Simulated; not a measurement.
# H6Cs2Pt, Hartree-Fock: a self-consistent calculation at fixed positions

Program: an electronic-structure code (development build), plane waves with its own PAW datasets. The cell is a known structure type with other elements put in, at an estimated volume. It was generated, and needn't be a real material.

## Input

Lengths are in Å, energies in eV and positions fractional. Keys for the starting density, mixing and convergence are left out.

```yaml
crystal:
  lattice:
    - [0.0, 4.157161, 4.157161]
    - [4.157161, 0.0, 4.157161]
    - [4.157161, 4.157161, 0.0]
  atoms:
    - { symbol: H, position: [0.7647, 0.2353, 0.2353] }
    - { symbol: H, position: [0.2353, 0.7647, 0.2353] }
    - { symbol: H, position: [0.2353, 0.7647, 0.7647] }
    - { symbol: H, position: [0.7647, 0.2353, 0.7647] }
    - { symbol: H, position: [0.2353, 0.2353, 0.7647] }
    - { symbol: H, position: [0.7647, 0.7647, 0.2353] }
    - { symbol: Cs, position: [0.25, 0.25, 0.25] }
    - { symbol: Cs, position: [0.75, 0.75, 0.75] }
    - { symbol: Pt, position: [0.0, 0.0, 0.0] }
kpoints:
  mp_grid: { grid: [2, 2, 2], shift: [0, 0, 0] }
magnetization:
  spin_polarized: false
scf:
  occupations: { method: fermi_dirac }
hamiltonian:
  pseudopotentials: { kind: paw }
  xc: hf
basis:
  ecutwfc: 420
```

## Result

The hybrid ran on the mesh above. Its free energy and density were then corrected to a 4×4×4 mesh, by adding the change that a PBE run showed between the two meshes.

- Free energy: -23694.2116 eV per cell, -2632.6902 eV per atom (its zero depends on the PAW datasets)
- Valence electrons: 42
- k-points at the start of the run: 3
- Spin: not polarised

Electrons near each atom are the smooth valence density's integral over a sphere (radii in Å: H 0.66, Cs 1.40, Pt 1.40). The spheres may overlap, only waves up to 11 Å⁻¹ are summed, and the values aren't ionic charges.

| Atom | Electrons |
|---|---|
| H 1 | 0.61 |
| H 2 | 0.61 |
| H 3 | 0.61 |
| H 4 | 0.61 |
| H 5 | 0.61 |
| H 6 | 0.61 |
| Cs 7 | 6.73 |
| Cs 8 | 6.73 |
| Pt 9 | 16.67 |

Long-wave Fourier components of the smooth valence density, as its integral over the cell times exp(-iG·r), in electrons:

| h k l | d, Å | Re | Im |
|---|---|---|---|
| 0 0 1 | 4.800 | 15.1 | 0.00 |
| 0 1 0 | 4.800 | 15.1 | 0.00 |
| 1 0 0 | 4.800 | 15.1 | 0.00 |
| 1 1 1 | 4.800 | 15.1 | 0.00 |
| 0 1 1 | 4.157 | 5.48 | 0.00 |
| 1 0 1 | 4.157 | 5.48 | 0.00 |
| 1 1 0 | 4.157 | 5.48 | 0.00 |
| 1 2 1 | 2.940 | 14.8 | 0.00 |
| 2 1 1 | 2.940 | 14.8 | 0.00 |
| 0 1 -1 | 2.940 | 14.8 | 0.00 |
| 1 0 -1 | 2.940 | 14.8 | 0.00 |
| 1 1 2 | 2.940 | 14.8 | 0.00 |
| 1 -1 0 | 2.940 | 14.8 | 0.00 |
| 0 1 2 | 2.507 | 8.58 | 0.00 |

This state isn't known to be the ground state.
